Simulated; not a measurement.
# PdSe2, a composed functional: a self-consistent calculation at fixed positions

Program: an electronic-structure code (development build), plane waves with its own PAW datasets. The cell is a known structure type with other elements put in, at an estimated volume. It was generated, and needn't be a real material.

## Input

Lengths are in Å, energies in eV and positions fractional. Keys for the starting density, mixing and convergence are left out.

```yaml
crystal:
  lattice:
    - [0.0, 3.106466, 3.106466]
    - [3.106466, 0.0, 3.106466]
    - [3.106466, 3.106466, 0.0]
  atoms:
    - { symbol: Pd, position: [0.0, 0.0, 0.0] }
    - { symbol: Se, position: [0.25, 0.25, 0.25] }
    - { symbol: Se, position: [0.75, 0.75, 0.75] }
kpoints:
  mp_grid: { grid: [5, 5, 5], shift: [0.0, 0.0, 0.0] }
magnetization:
  spin_polarized: false
scf:
  occupations: { method: fermi_dirac }
  lower_state_search: "off"
hamiltonian:
  pseudopotentials: { kind: paw }
  xc: { exchange: rpbe, correlation: lda }
basis:
  ecutwfc: 420
```

## Result

- Free energy: -18058.4804 eV per cell, -6019.4935 eV per atom (its zero depends on the PAW datasets)
- Energy extrapolated to zero smearing: -18058.4271 eV per cell
- Valence electrons: 50
- k-points at the start of the run: 10
- Spin: not polarised

Electrons near each atom are the smooth valence density's integral over a sphere (radii in Å: Pd 1.40, Se 1.40). The spheres may overlap, only waves up to 11 Å⁻¹ are summed, and the values aren't ionic charges.

| Atom | Electrons |
|---|---|
| Pd 1 | 17.22 |
| Se 2 | 14.95 |
| Se 3 | 14.95 |

Long-wave Fourier components of the smooth valence density, as the integral over the cell of the density times exp(-iG·r), in electrons:

| h k l | d, Å | Re | Im |
|---|---|---|---|
| 0 1 0 | 3.587 | 13.2 | 0.00 |
| 1 0 0 | 3.587 | 13.2 | 0.00 |
| 1 1 1 | 3.587 | 13.2 | 0.00 |
| 0 0 1 | 3.587 | 13.2 | 0.00 |
| 0 1 1 | 3.107 | -10.2 | 0.00 |
| 1 0 1 | 3.107 | -10.2 | 0.00 |
| 1 1 0 | 3.107 | -10.2 | 0.00 |
| 0 1 -1 | 2.197 | 25.5 | 0.00 |
| 1 0 -1 | 2.197 | 25.5 | 0.00 |
| 1 2 1 | 2.197 | 25.5 | 0.00 |
| 1 -1 0 | 2.197 | 25.5 | 0.00 |
| 2 1 1 | 2.197 | 25.5 | 0.00 |
| 1 1 2 | 2.197 | 25.5 | 0.00 |
| 0 2 1 | 1.873 | 6.65 | 0.00 |

This state isn't known to be the ground state.
